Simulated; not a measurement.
# NdZn5, PBE: a self-consistent calculation at fixed positions

Program: an electronic-structure code (development build), plane waves with its own PAW datasets. The cell matches entry 1523719 of the Crystallography Open Database, at 1.012 times its volume per atom.

## Input

Lengths are in Å, energies in eV and positions fractional. Keys for the starting density, mixing and convergence are left out.

```yaml
crystal:
  lattice:
    - [2.713125, 4.699268, 0.0]
    - [-2.713125, 4.699268, 0.0]
    - [0.0, 0.0, 4.260469]
  atoms:
    - { symbol: Nd, position: [0.0, 0.0, 0.0] }
    - { symbol: Zn, position: [0.5, 0.5, 0.5] }
    - { symbol: Zn, position: [0.5, 0.0, 0.5] }
    - { symbol: Zn, position: [0.0, 0.5, 0.5] }
    - { symbol: Zn, position: [0.3333, 0.3334, 0.0] }
    - { symbol: Zn, position: [0.6666, 0.6667, 0.0] }
kpoints:
  mp_grid: { grid: [4, 4, 4], shift: [0.0, 0.0, 0.0] }
magnetization:
  spin_polarized: false
scf:
  occupations: { method: fermi_dirac }
  lower_state_search: "off"
hamiltonian:
  pseudopotentials: { kind: paw }
  xc: pbe
basis:
  ecutwfc: 420
```

## Result

- Free energy: -23926.2321 eV per cell, -3987.7054 eV per atom (its zero depends on the PAW datasets)
- Energy extrapolated to zero smearing: -23925.9127 eV per cell
- Valence electrons: 74
- k-points at the start of the run: 21
- Spin: not polarised

Electrons near each atom are the smooth valence density's integral over a sphere (radii in Å: Nd 1.40, Zn 1.40). The spheres may overlap, only waves up to 11 Å⁻¹ are summed, and the values aren't ionic charges.

| Atom | Electrons |
|---|---|
| Nd 1 | 11.44 |
| Zn 2 | 11.37 |
| Zn 3 | 11.37 |
| Zn 4 | 11.37 |
| Zn 5 | 11.38 |
| Zn 6 | 11.38 |

Long-wave Fourier components of the smooth valence density, as the integral over the cell of the density times exp(-iG·r), in electrons:

| h k l | d, Å | Re | Im |
|---|---|---|---|
| 0 1 0 | 4.699 | -10.5 | 0.00 |
| 1 0 0 | 4.699 | -10.5 | 0.00 |
| 1 1 0 | 4.699 | -10.5 | 0.00 |
| 0 0 1 | 4.261 | -0.72 | 0.00 |
| 0 1 1 | 3.156 | 6.90 | 0.00 |
| 0 1 -1 | 3.156 | 6.90 | 0.00 |
| 1 0 1 | 3.156 | 6.90 | 0.00 |
| 1 0 -1 | 3.156 | 6.90 | 0.00 |
| 1 1 1 | 3.156 | 6.90 | 0.00 |
| 1 1 -1 | 3.156 | 6.90 | 0.00 |
| 1 -1 0 | 2.713 | 13.6 | 0.01 |
| 1 2 0 | 2.713 | 13.6 | -0.01 |
| 2 1 0 | 2.713 | 13.6 | 0.01 |
| 0 2 0 | 2.350 | 18.9 | 0.00 |

This state isn't known to be the ground state. Spin polarisation was switched off, and a magnetic state may lie much lower.
